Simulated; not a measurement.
# O4Gd2Na2Se4Sb2Hg2, PBE: a self-consistent calculation at fixed positions

Program: an electronic-structure code (development build), plane waves with its own PAW datasets. The cell is a stack of two films. It was generated, and needn't be a real material.

## Input

Lengths are in Å, energies in eV and positions fractional. Keys for the starting density, mixing and convergence are left out.

```yaml
crystal:
  lattice:
    - [4.235301, -0.000431, 0.022983]
    - [-0.000431, 4.300195, 0.000293]
    - [0.088644, 0.001129, 16.577506]
  atoms:
    - { symbol: O, position: [0.038158, 0.664787, 0.114872] }
    - { symbol: O, position: [0.038414, 0.175074, 0.279519] }
    - { symbol: O, position: [0.540096, 0.669304, 0.245358] }
    - { symbol: O, position: [0.503723, 0.146827, 0.069894] }
    - { symbol: Gd, position: [0.00175, 0.709438, 0.258485] }
    - { symbol: Gd, position: [0.535947, 0.656248, 0.098647] }
    - { symbol: Na, position: [0.506717, 0.183352, 0.262108] }
    - { symbol: Na, position: [0.996572, 0.171984, 0.088094] }
    - { symbol: Se, position: [0.40972, 0.373904, 0.596438] }
    - { symbol: Se, position: [0.428658, 0.327823, 0.902246] }
    - { symbol: Se, position: [0.947278, 0.892413, 0.43421] }
    - { symbol: Se, position: [0.871743, 0.863409, 0.764765] }
    - { symbol: Sb, position: [0.407224, 0.332253, 0.434825] }
    - { symbol: Sb, position: [0.445146, 0.367818, 0.753056] }
    - { symbol: Hg, position: [0.937403, 0.869053, 0.603687] }
    - { symbol: Hg, position: [0.837023, 0.887992, 0.908613] }
kpoints:
  mp_grid: { grid: [4, 4, 1], shift: [0.0, 0.5, 0.0] }
magnetization:
  spin_polarized: false
scf:
  occupations: { method: fermi_dirac }
  lower_state_search: "off"
hamiltonian:
  pseudopotentials: { kind: paw }
  xc: pbe
basis:
  ecutwfc: 420
```

## Result

- Free energy: -86371.6153 eV per cell, -5398.2260 eV per atom (its zero depends on the PAW datasets)
- Energy extrapolated to zero smearing: -86370.8465 eV per cell
- Valence electrons: 212
- k-points at the start of the run: 8
- Spin: not polarised

Electrons near each atom are the smooth valence density's integral over a sphere (radii in Å: O 0.95, Gd 1.40, Na 1.40, Se 1.40, Sb 1.40, Hg 1.40). The spheres may overlap, only waves up to 11 Å⁻¹ are summed, and the values aren't ionic charges.

| Atom | Electrons |
|---|---|
| O 1 | 5.75 |
| O 2 | 5.71 |
| O 3 | 5.77 |
| O 4 | 5.67 |
| Gd 5 | 16.41 |
| Gd 6 | 16.22 |
| Na 7 | 8.95 |
| Na 8 | 8.82 |
| Se 9 | 15.03 |
| Se 10 | 15.07 |
| Se 11 | 14.96 |
| Se 12 | 15.15 |
| Sb 13 | 12.97 |
| Sb 14 | 13.11 |
| Hg 15 | 18.53 |
| Hg 16 | 18.70 |

Long-wave Fourier components of the smooth valence density, as its integral over the cell times exp(-iG·r), in electrons:

| h k l | d, Å | Re | Im |
|---|---|---|---|
| 0 0 1 | 16.577 | 3.85 | -0.74 |
| 0 0 2 | 8.288 | -8.41 | -5.09 |
| 0 0 3 | 5.526 | -9.80 | 9.74 |
| 0 1 0 | 4.300 | 9.07 | 11.6 |
| 1 0 0 | 4.235 | 1.62 | 12.5 |
| 0 1 1 | 4.163 | 5.14 | 9.95 |
| 0 1 -1 | 4.162 | -9.55 | -3.02 |
| 0 0 4 | 4.144 | -13.9 | -7.06 |
| 1 0 1 | 4.114 | -21.9 | 6.02 |
| 1 0 -1 | 4.093 | -4.91 | 17.6 |
| 0 1 2 | 3.817 | 16.1 | 2.89 |
| 0 1 -2 | 3.817 | -4.41 | -22.3 |
| 1 0 2 | 3.788 | -10.9 | -0.38 |
| 1 0 -2 | 3.755 | -0.29 | -6.23 |

This state isn't known to be the ground state.
